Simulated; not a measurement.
# Pt4Zr4Ge4, PBEsol with spin-orbit coupling: a self-consistent calculation at fixed positions

Program: an electronic-structure code (development build), plane waves with its own PAW datasets. The cell is strained, with displaced atoms. It was generated, and needn't be a real material.

## Input

Lengths are in Å, energies in eV and positions fractional. Keys for the starting density, mixing and convergence are left out.

```yaml
crystal:
  lattice:
    - [6.67001, -0.128828, -0.024316]
    - [-0.076917, 4.04442, -0.118739]
    - [-0.027992, -0.228948, 7.936088]
  atoms:
    - { symbol: Pt, position: [0.14984, 0.238551, 0.054817] }
    - { symbol: Pt, position: [0.349619, 0.739779, 0.561318] }
    - { symbol: Pt, position: [0.636248, 0.264715, 0.44339] }
    - { symbol: Pt, position: [0.858794, 0.739729, 0.931612] }
    - { symbol: Zr, position: [0.03301, 0.238997, 0.683706] }
    - { symbol: Zr, position: [0.480973, 0.756931, 0.188679] }
    - { symbol: Zr, position: [0.52093, 0.244239, 0.812137] }
    - { symbol: Zr, position: [0.962864, 0.73248, 0.31004] }
    - { symbol: Ge, position: [0.256653, 0.248145, 0.384547] }
    - { symbol: Ge, position: [0.232477, 0.769735, 0.882545] }
    - { symbol: Ge, position: [0.747373, 0.23809, 0.115903] }
    - { symbol: Ge, position: [0.745896, 0.728128, 0.612348] }
kpoints:
  mp_grid: { grid: [3, 5, 3], shift: [0.5, 0.0, 0.0] }
magnetization:
  noncollinear: true
  spin_orbit: true
scf:
  occupations: { method: fermi_dirac }
hamiltonian:
  pseudopotentials: { kind: paw_fr }
  xc: pbesol
basis:
  ecutwfc: 420
```

## Result

- Free energy: -83214.6770 eV per cell, -6934.5564 eV per atom (its zero depends on the PAW datasets)
- Energy extrapolated to zero smearing: -83214.6160 eV per cell
- Valence electrons: 176
- k-points at the start of the run: 23
- Spin: spinor wavefunctions, with every site's spin moment under 0.01 μB

Electrons near each atom are the smooth valence density's integral over a sphere (radii in Å: Pt 1.40, Zr 1.40, Ge 1.40). The spheres may overlap, only waves up to 11 Å⁻¹ are summed, and the values aren't ionic charges.

| Atom | Electrons |
|---|---|
| Pt 1 | 17.09 |
| Pt 2 | 17.12 |
| Pt 3 | 17.17 |
| Pt 4 | 17.11 |
| Zr 5 | 9.94 |
| Zr 6 | 9.97 |
| Zr 7 | 9.94 |
| Zr 8 | 9.92 |
| Ge 9 | 13.33 |
| Ge 10 | 13.44 |
| Ge 11 | 13.28 |
| Ge 12 | 13.37 |

Long-wave Fourier components of the smooth valence density, as the integral over the cell of the density times exp(-iG·r), in electrons:

| h k l | d, Å | Re | Im |
|---|---|---|---|
| 0 0 1 | 7.926 | -0.70 | 1.49 |
| 1 0 0 | 6.666 | -0.34 | -0.97 |
| 1 0 -1 | 5.124 | 20.4 | -2.39 |
| 1 0 1 | 5.080 | 23.3 | 1.99 |
| 0 1 0 | 4.037 | -0.87 | -0.16 |
| 0 0 2 | 3.963 | 22.2 | 0.74 |
| 0 1 -1 | 3.685 | 25.3 | -0.17 |
| 0 1 1 | 3.515 | -15.6 | -0.32 |
| 1 -1 0 | 3.514 | 2.17 | -6.71 |
| 1 0 -2 | 3.420 | -12.0 | -2.94 |
| 1 1 0 | 3.396 | -0.99 | -1.11 |
| 1 0 2 | 3.393 | 11.5 | 0.54 |
| 2 0 0 | 3.333 | -27.4 | -2.25 |
| 1 -1 1 | 3.269 | 3.28 | -0.17 |

This state isn't known to be the ground state.
